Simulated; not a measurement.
# F12Sb2Mn, PBE: a self-consistent calculation at fixed positions

Program: an electronic-structure code (development build), plane waves with its own PAW datasets. The cell matches entry 1535152 of the Crystallography Open Database, at 0.972 times its volume per atom.

## Input

Lengths are in Å, energies in eV and positions fractional. Keys for the starting density, mixing and convergence are left out.

```yaml
crystal:
  lattice:
    - [5.123822, 0.0, 0.0]
    - [2.534484, 4.877001, 0.0]
    - [0.127437, 2.669934, 8.381664]
  atoms:
    - { symbol: F, position: [0.958, 0.2364, 0.5706] }
    - { symbol: F, position: [0.042, 0.7636, 0.4294] }
    - { symbol: F, position: [0.975, 0.2397, 0.8626] }
    - { symbol: F, position: [0.025, 0.7603, 0.1374] }
    - { symbol: Sb, position: [0.23136, 0.99248, 0.76257] }
    - { symbol: Sb, position: [0.76864, 0.00752, 0.23743] }
    - { symbol: F, position: [0.519, 0.7717, 0.9325] }
    - { symbol: F, position: [0.481, 0.2283, 0.0675] }
    - { symbol: Mn, position: [0.5, 0.5, 0.5] }
    - { symbol: F, position: [0.4715, 0.7789, 0.631] }
    - { symbol: F, position: [0.5285, 0.2211, 0.369] }
    - { symbol: F, position: [0.05, 0.7649, 0.7903] }
    - { symbol: F, position: [0.95, 0.2351, 0.2097] }
    - { symbol: F, position: [0.4104, 0.232, 0.6904] }
    - { symbol: F, position: [0.5896, 0.768, 0.3096] }
kpoints:
  mp_grid: { grid: [4, 4, 2], shift: [0.5, 0.0, 0.5] }
magnetization:
  spin_polarized: false
scf:
  occupations: { method: fermi_dirac }
  lower_state_search: "off"
hamiltonian:
  pseudopotentials: { kind: paw }
  xc: pbe
basis:
  ecutwfc: 420
```

## Result

- Free energy: -26565.0051 eV per cell, -1771.0003 eV per atom (its zero depends on the PAW datasets)
- Energy extrapolated to zero smearing: -26564.8686 eV per cell
- Valence electrons: 129
- k-points at the start of the run: 16
- Spin: not polarised

Electrons near each atom are the smooth valence density's integral over a sphere (radii in Å: F 0.96, Sb 1.40, Mn 1.40). The spheres may overlap, only waves up to 11 Å⁻¹ are summed, and the values aren't ionic charges.

| Atom | Electrons |
|---|---|
| F 1 | 6.76 |
| F 2 | 6.76 |
| F 3 | 6.76 |
| F 4 | 6.76 |
| Sb 5 | 14.71 |
| Sb 6 | 14.71 |
| F 7 | 6.76 |
| F 8 | 6.76 |
| Mn 9 | 14.17 |
| F 10 | 6.77 |
| F 11 | 6.77 |
| F 12 | 6.75 |
| F 13 | 6.75 |
| F 14 | 6.76 |
| F 15 | 6.76 |

Long-wave Fourier components of the smooth valence density, as the integral over the cell of the density times exp(-iG·r), in electrons:

| h k l | d, Å | Re | Im |
|---|---|---|---|
| 0 0 1 | 8.382 | -13.6 | 0.00 |
| 0 1 1 | 4.716 | 12.6 | 0.00 |
| 0 1 0 | 4.647 | 18.5 | 0.00 |
| 1 0 0 | 4.507 | -8.48 | 0.00 |
| 1 1 0 | 4.467 | 16.8 | 0.00 |
| 1 1 1 | 4.234 | 16.6 | 0.00 |
| 1 0 -1 | 4.208 | -15.9 | 0.00 |
| 0 0 2 | 4.191 | -15.8 | 0.00 |
| 1 0 1 | 3.767 | 40.2 | 0.00 |
| 0 1 2 | 3.725 | -40.2 | 0.00 |
| 1 1 -1 | 3.703 | -39.3 | 0.00 |
| 0 1 -1 | 3.624 | 13.0 | 0.00 |
| 1 1 2 | 3.335 | 12.7 | 0.00 |
| 1 0 -2 | 3.294 | -14.8 | 0.00 |

This state isn't known to be the ground state. Spin polarisation was switched off, and a magnetic state may lie much lower.
